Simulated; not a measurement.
# Ca2W2F2, r2SCAN: a self-consistent calculation at fixed positions

Program: an electronic-structure code (development build), plane waves with its own PAW datasets. The cell is a known structure type with other elements put in, then strained and with its atoms displaced. It was generated, and needn't be a real material.

## Input

Lengths are in Å, energies in eV and positions fractional. Keys for the starting density, mixing and convergence are left out.

```yaml
crystal:
  lattice:
    - [3.775443, -0.039431, -0.087825]
    - [-0.039431, 3.533361, 0.111757]
    - [-0.153772, 0.195675, 6.254974]
  atoms:
    - { symbol: Ca, position: [0.251504, 0.250271, 0.195119] }
    - { symbol: Ca, position: [0.750376, 0.752898, 0.797463] }
    - { symbol: W, position: [0.255321, 0.251128, 0.641608] }
    - { symbol: W, position: [0.761491, 0.750966, 0.357242] }
    - { symbol: F, position: [0.736167, 0.253499, 0.992529] }
    - { symbol: F, position: [0.254329, 0.75932, 0.995525] }
kpoints:
  mp_grid: { grid: [5, 5, 3], shift: [0.0, 0.0, 0.0] }
magnetization:
  spin_polarized: false
scf:
  occupations: { method: fermi_dirac, width: 0.065 }
  lower_state_search: "off"
hamiltonian:
  pseudopotentials: { kind: paw }
  xc: r2scan
basis:
  ecutwfc: 500
```

## Result

- Free energy: -26050.8828 eV per cell, -4341.8138 eV per atom (its zero depends on the PAW datasets)
- Energy extrapolated to zero smearing: -26050.8507 eV per cell
- Valence electrons: 62
- k-points at the start of the run: 38
- Spin: not polarised

Electrons near each atom are the smooth valence density's integral over a sphere (radii in Å: Ca 1.40, W 1.40, F 0.96). The spheres may overlap, only waves up to 11 Å⁻¹ are summed, and the values aren't ionic charges.

| Atom | Electrons |
|---|---|
| Ca 1 | 9.16 |
| Ca 2 | 9.22 |
| W 3 | 12.37 |
| W 4 | 12.36 |
| F 5 | 6.82 |
| F 6 | 6.82 |

Long-wave Fourier components of the smooth valence density, as its integral over the cell times exp(-iG·r), in electrons:

| h k l | d, Å | Re | Im |
|---|---|---|---|
| 0 0 1 | 6.241 | 3.36 | 0.56 |
| 1 0 0 | 3.772 | -0.32 | -0.03 |
| 0 1 0 | 3.528 | 0.22 | -0.01 |
| 1 0 -1 | 3.297 | -1.64 | 0.40 |
| 1 0 1 | 3.163 | -0.21 | -0.83 |
| 0 1 1 | 3.156 | 1.03 | -0.18 |
| 0 0 2 | 3.120 | -1.23 | 0.37 |
| 0 1 -1 | 2.992 | -0.39 | -0.25 |
| 1 -1 0 | 2.602 | 12.1 | -1.23 |
| 1 1 0 | 2.552 | -11.7 | 0.76 |
| 1 -1 -1 | 2.471 | -13.5 | -0.04 |
| 1 0 -2 | 2.461 | 16.3 | -0.95 |
| 0 1 2 | 2.413 | -16.0 | -0.20 |
| 1 1 1 | 2.373 | 13.3 | -0.15 |

This state isn't known to be the ground state.
